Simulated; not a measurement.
# CeNi2Si, PBE: a self-consistent calculation at fixed positions

Program: an electronic-structure code (development build), plane waves with its own PAW datasets. The cell is a known structure type with other elements put in, at an estimated volume. It was generated, and needn't be a real material.

## Input

Lengths are in Å, energies in eV and positions fractional. Keys for the starting density, mixing and convergence are left out.

```yaml
crystal:
  lattice:
    - [3.986347, 0.0, 0.0]
    - [-1.993174, 1.150757, 4.972167]
    - [-1.993174, -3.45228, 0.0]
  atoms:
    - { symbol: Ce, position: [0.0, 0.0, 0.0] }
    - { symbol: Ni, position: [0.39526, 0.59289, 0.19763], spin: 1.57, spin_axis: [0.57326, 0.14566, -0.80633] }
    - { symbol: Ni, position: [0.60474, 0.40711, 0.80237], spin: 1.57, spin_axis: [-0.48723, -0.69865, 0.52393] }
    - { symbol: Si, position: [0.0, 0.5, 0.5] }
kpoints:
  mp_grid: { grid: [6, 4, 5], shift: [0.0, 0.5, 0.5] }
magnetization:
  noncollinear: true
  spin_orbit: false
scf:
  occupations: { method: fermi_dirac }
hamiltonian:
  pseudopotentials: { kind: paw }
  xc: pbe
basis:
  ecutwfc: 420
```

## Result

The moments were held by a constraint that the input above leaves out: spin_locking {"lock_directions": true}.

- Free energy: -18893.4416 eV per cell, -4723.3604 eV per atom (its zero depends on the PAW datasets)
- Energy extrapolated to zero smearing: -18893.3250 eV per cell
- Valence electrons: 52
- k-points at the start of the run: 60
- Spin: spinor wavefunctions
- Total spin moment of the cell: about (0.1, -0.6, -0.3) μB

Electrons near each atom are the smooth valence density's integral over a sphere (radii in Å: Ce 1.40, Ni 1.38, Si 1.40). The spheres may overlap, only waves up to 11 Å⁻¹ are summed, and the values aren't ionic charges. The spin moments are the program's own, under a smooth weight round each atom that overlaps its neighbours', so an atom can show some of a neighbour's spin and they needn't add up to the total.

| Atom | Electrons | Spin moment (x, y, z), μB |
|---|---|---|
| Ce 1 | 9.33 | 0.07, -0.48, -0.25 |
| Ni 2 | 18.02 | 0.00, 0.00, 0.00 |
| Ni 3 | 18.02 | 0.00, 0.00, 0.00 |
| Si 4 | 3.76 | 0.00, 0.00, 0.00 |

Long-wave Fourier components of the smooth valence density, as its integral over the cell times exp(-iG·r), in electrons:

| h k l | d, Å | Re | Im |
|---|---|---|---|
| 0 1 0 | 4.972 | -21.3 | 0.00 |
| 1 0 -1 | 3.363 | 13.3 | 0.00 |
| 0 0 1 | 3.363 | 13.3 | 0.00 |
| 1 -1 0 | 3.363 | 13.3 | 0.00 |
| 1 0 0 | 3.133 | -15.9 | 0.00 |
| 1 -1 -1 | 3.133 | -15.9 | 0.00 |
| 0 1 -1 | 3.133 | -15.9 | 0.00 |
| 0 1 1 | 2.533 | 10.1 | 0.00 |
| 1 1 -1 | 2.533 | 10.1 | 0.00 |
| 1 -2 0 | 2.533 | 10.1 | 0.00 |
| 0 2 0 | 2.486 | 13.1 | 0.00 |
| 1 1 0 | 2.257 | 25.0 | 0.00 |
| 1 -2 -1 | 2.257 | 25.0 | 0.00 |
| 0 2 -1 | 2.257 | 25.0 | 0.00 |

An open f shell has many self-consistent states, and a run often ends in a higher one.
